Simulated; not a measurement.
# F3Pt3, r2SCAN: a self-consistent calculation at fixed positions

Program: an electronic-structure code (development build), plane waves with its own PAW datasets. The cell is a known structure type with other elements put in, at an estimated volume. It was generated, and needn't be a real material.

## Input

Lengths are in Å, energies in eV and positions fractional. Keys for the starting density, mixing and convergence are left out.

```yaml
crystal:
  lattice:
    - [2.327331, 4.031053, 0.0]
    - [-2.327331, 4.031053, 0.0]
    - [0.0, 0.0, 3.852449]
  atoms:
    - { symbol: F, position: [0.5, 0.5, 0.0] }
    - { symbol: F, position: [0.5, 0.0, 0.0] }
    - { symbol: F, position: [0.0, 0.5, 0.0] }
    - { symbol: Pt, position: [0.0, 0.0, 0.0] }
    - { symbol: Pt, position: [0.3333, 0.3334, 0.5] }
    - { symbol: Pt, position: [0.6666, 0.6667, 0.5] }
kpoints:
  mp_grid: { grid: [5, 5, 5], shift: [0.0, 0.0, 0.0] }
magnetization:
  spin_polarized: false
scf:
  occupations: { method: gaussian, width: 0.0323 }
  lower_state_search: "off"
hamiltonian:
  pseudopotentials: { kind: paw }
  xc: r2scan
basis:
  ecutwfc: 500
```

## Result

- Free energy: -40028.2483 eV per cell, -6671.3747 eV per atom (its zero depends on the PAW datasets)
- Energy extrapolated to zero smearing: -40028.2459 eV per cell
- Valence electrons: 75
- k-points at the start of the run: 27
- Spin: not polarised

Electrons near each atom are the smooth valence density's integral over a sphere (radii in Å: F 0.96, Pt 1.40). The spheres may overlap, only waves up to 11 Å⁻¹ are summed, and the values aren't ionic charges.

| Atom | Electrons |
|---|---|
| F 1 | 6.74 |
| F 2 | 6.74 |
| F 3 | 6.74 |
| Pt 4 | 16.62 |
| Pt 5 | 16.80 |
| Pt 6 | 16.80 |

Long-wave Fourier components of the smooth valence density, as its integral over the cell times exp(-iG·r), in electrons:

| h k l | d, Å | Re | Im |
|---|---|---|---|
| 0 1 0 | 4.031 | -5.99 | 0.00 |
| 1 0 0 | 4.031 | -5.99 | 0.00 |
| 1 1 0 | 4.031 | -5.98 | 0.00 |
| 0 0 1 | 3.852 | 4.67 | 0.00 |
| 0 1 1 | 2.785 | 15.0 | 0.00 |
| 0 1 -1 | 2.785 | 15.0 | 0.00 |
| 1 0 1 | 2.785 | 15.0 | 0.00 |
| 1 0 -1 | 2.785 | 15.0 | 0.00 |
| 1 1 1 | 2.785 | 15.0 | 0.00 |
| 1 1 -1 | 2.785 | 15.0 | 0.00 |
| 1 -1 0 | 2.327 | 19.9 | 0.01 |
| 1 2 0 | 2.327 | 19.9 | -0.01 |
| 2 1 0 | 2.327 | 19.9 | 0.01 |
| 0 2 0 | 2.015 | 12.3 | 0.00 |

This state isn't known to be the ground state.
